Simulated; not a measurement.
# MgTe, r2SCAN: a self-consistent calculation at fixed positions

Program: an electronic-structure code (development build), plane waves with its own PAW datasets. The cell is a crystal's, with a point defect. It was generated, and needn't be a real material.

## Input

Lengths are in Å, energies in eV and positions fractional. Keys for the starting density, mixing and convergence are left out.

```yaml
crystal:
  lattice:
    - [-0.006525, 2.842353, 3.028941]
    - [2.804321, -0.006476, 3.028891]
    - [2.787172, 2.825155, 0.010673]
  atoms:
    - { symbol: Mg, position: [0.027443, 0.99653, 0.038325] }
    - { symbol: Te, position: [0.542148, 0.391308, 0.572342] }
kpoints:
  mp_grid: { grid: [5, 5, 5], shift: [0.5, 0.5, 0.5] }
magnetization:
  spin_polarized: false
scf:
  occupations: { method: fermi_dirac }
  lower_state_search: "off"
hamiltonian:
  pseudopotentials: { kind: paw }
  xc: r2scan
basis:
  ecutwfc: 500
```

## Result

- Free energy: -8922.9232 eV per cell, -4461.4616 eV per atom (its zero depends on the PAW datasets)
- Energy extrapolated to zero smearing: -8922.9231 eV per cell
- Valence electrons: 26
- k-points at the start of the run: 63
- Spin: not polarised

Electrons near each atom are the smooth valence density's integral over a sphere (radii in Å: Mg 1.40, Te 1.40). The spheres may overlap, only waves up to 11 Å⁻¹ are summed, and the values aren't ionic charges.

| Atom | Electrons |
|---|---|
| Mg 1 | 8.96 |
| Te 2 | 14.38 |

Long-wave Fourier components of the smooth valence density, as its integral over the cell times exp(-iG·r), in electrons:

| h k l | d, Å | Re | Im |
|---|---|---|---|
| 0 1 0 | 3.337 | -0.64 | -6.44 |
| 1 0 0 | 3.337 | -2.74 | 1.46 |
| 1 1 1 | 3.326 | -3.53 | -2.47 |
| 0 0 1 | 3.310 | -2.11 | 2.79 |
| 1 1 0 | 3.023 | 15.7 | 2.76 |
| 1 0 1 | 2.837 | 13.0 | -8.64 |
| 0 1 1 | 2.799 | 15.2 | 0.49 |
| 2 1 1 | 2.073 | 10.9 | -4.99 |
| 0 1 -1 | 2.065 | 8.28 | 7.12 |
| 1 2 1 | 2.058 | 10.4 | 1.56 |
| 1 0 -1 | 2.050 | 11.8 | 1.55 |
| 1 -1 0 | 2.001 | 9.09 | -5.88 |
| 1 1 2 | 1.984 | 9.76 | -6.13 |
| 2 2 1 | 1.801 | -0.11 | -4.67 |

This state isn't known to be the ground state.
